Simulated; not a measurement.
# P4W2, r2SCAN: a self-consistent calculation at fixed positions

Program: an electronic-structure code (development build), plane waves with its own PAW datasets. The cell is strained, with displaced atoms. It was generated, and needn't be a real material.

## Input

Lengths are in Å, energies in eV and positions fractional. Keys for the starting density, mixing and convergence are left out.

```yaml
crystal:
  lattice:
    - [3.220482, 0.067627, -0.066552]
    - [1.491011, -5.501604, -0.037275]
    - [0.104577, -0.003564, -4.863314]
  atoms:
    - { symbol: P, position: [0.438352, 0.129487, 0.864577] }
    - { symbol: P, position: [0.539596, 0.846173, 0.372855] }
    - { symbol: P, position: [0.317211, 0.390725, 0.1883] }
    - { symbol: P, position: [0.664223, 0.595948, 0.705532] }
    - { symbol: W, position: [0.04691, 0.787804, 0.990703] }
    - { symbol: W, position: [0.89875, 0.210389, 0.475899] }
kpoints:
  mp_grid: { grid: [6, 3, 4], shift: [0.5, 0.0, 0.0] }
magnetization:
  spin_polarized: true
  magnetic_field: 6.9
scf:
  occupations: { method: fermi_dirac, width: 0.0931 }
hamiltonian:
  pseudopotentials: { kind: paw }
  xc: r2scan
basis:
  ecutwfc: 500
```

## Result

- Free energy: -23832.5487 eV per cell, -3972.0914 eV per atom (its zero depends on the PAW datasets)
- Energy extrapolated to zero smearing: -23832.5336 eV per cell
- Valence electrons: 48
- k-points at the start of the run: 36
- Spin: collinear, with every site's spin moment under 0.01 μB

Electrons near each atom are the smooth valence density's integral over a sphere (radii in Å: P 1.39, W 1.40). The spheres may overlap, only waves up to 11 Å⁻¹ are summed, and the values aren't ionic charges.

| Atom | Electrons |
|---|---|
| P 1 | 5.08 |
| P 2 | 5.08 |
| P 3 | 5.29 |
| P 4 | 5.26 |
| W 5 | 12.87 |
| W 6 | 12.82 |

Long-wave Fourier components of the smooth valence density, as its integral over the cell times exp(-iG·r), in electrons:

| h k l | d, Å | Re | Im |
|---|---|---|---|
| 0 1 0 | 5.532 | 4.16 | 0.12 |
| 0 0 1 | 4.860 | 0.32 | -0.77 |
| 0 1 1 | 3.656 | -1.93 | 13.5 |
| 0 1 -1 | 3.646 | 1.76 | 13.7 |
| 1 0 0 | 3.124 | 8.32 | 2.03 |
| 1 1 0 | 3.054 | 6.02 | 1.26 |
| 0 2 0 | 2.766 | -11.6 | -0.15 |
| 1 0 1 | 2.677 | 0.15 | -7.62 |
| 1 1 1 | 2.635 | -1.39 | 10.7 |
| 1 0 -1 | 2.581 | 1.87 | -6.05 |
| 1 1 -1 | 2.539 | -2.07 | 10.9 |
| 1 -1 0 | 2.477 | -1.35 | -0.38 |
| 0 0 2 | 2.430 | 8.99 | 2.97 |
| 0 2 1 | 2.407 | 2.66 | 5.10 |

This state isn't known to be the ground state.
